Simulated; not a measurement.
# KHg4P3, r2SCAN: a self-consistent calculation at fixed positions

Program: an electronic-structure code (development build), plane waves with its own PAW datasets. The cell is a known structure type with other elements put in, at an estimated volume. It was generated, and needn't be a real material.

## Input

Lengths are in Å, energies in eV and positions fractional. Keys for the starting density, mixing and convergence are left out.

```yaml
crystal:
  lattice:
    - [4.421088, 0.0, 0.0]
    - [-2.210544, 3.82878, 0.0]
    - [-2.210544, 1.27626, 11.977041]
  atoms:
    - { symbol: K, position: [0.5, 0.5, 0.5] }
    - { symbol: Hg, position: [0.09027, 0.90973, 0.27081] }
    - { symbol: Hg, position: [0.90973, 0.09027, 0.72919] }
    - { symbol: Hg, position: [0.30177, 0.69823, 0.90531] }
    - { symbol: Hg, position: [0.69823, 0.30177, 0.09469] }
    - { symbol: P, position: [0.22904, 0.77096, 0.68712] }
    - { symbol: P, position: [0.77096, 0.22904, 0.31288] }
    - { symbol: P, position: [0.0, 0.0, 0.0] }
kpoints:
  mp_grid: { grid: [5, 5, 2], shift: [0.5, 0.5, 0.5] }
magnetization:
  spin_polarized: false
scf:
  occupations: { method: fermi_dirac, width: 0.1149 }
  lower_state_search: "off"
hamiltonian:
  pseudopotentials: { kind: paw }
  xc: r2scan
basis:
  ecutwfc: 500
```

## Result

- Free energy: -59131.0776 eV per cell, -7391.3847 eV per atom (its zero depends on the PAW datasets)
- Energy extrapolated to zero smearing: -59131.0563 eV per cell
- Valence electrons: 104
- k-points at the start of the run: 15
- Spin: not polarised

Electrons near each atom are the smooth valence density's integral over a sphere (radii in Å: K 1.40, Hg 1.40, P 1.39). The spheres may overlap, only waves up to 11 Å⁻¹ are summed, and the values aren't ionic charges.

| Atom | Electrons |
|---|---|
| K 1 | 7.83 |
| Hg 2 | 18.62 |
| Hg 3 | 18.62 |
| Hg 4 | 18.56 |
| Hg 5 | 18.56 |
| P 6 | 4.44 |
| P 7 | 4.44 |
| P 8 | 4.30 |

Long-wave Fourier components of the smooth valence density, as its integral over the cell times exp(-iG·r), in electrons:

| h k l | d, Å | Re | Im |
|---|---|---|---|
| 0 0 1 | 11.977 | 19.5 | 0.00 |
| 0 0 2 | 5.989 | -15.1 | 0.00 |
| 0 0 3 | 3.992 | 7.14 | 0.00 |
| 0 1 0 | 3.807 | 12.8 | 0.00 |
| 1 0 0 | 3.807 | 12.8 | 0.00 |
| 1 -1 -1 | 3.807 | 12.8 | 0.00 |
| 0 1 1 | 3.745 | -7.38 | 0.00 |
| 1 0 -1 | 3.745 | -7.38 | 0.00 |
| 1 -1 0 | 3.745 | -7.37 | 0.00 |
| 0 1 -1 | 3.522 | 1.65 | 0.00 |
| 1 0 1 | 3.522 | 1.65 | 0.00 |
| 1 -1 -2 | 3.522 | 1.65 | 0.00 |
| 0 1 2 | 3.379 | -53.9 | 0.00 |
| 1 0 -2 | 3.379 | -53.9 | 0.00 |

This state isn't known to be the ground state.
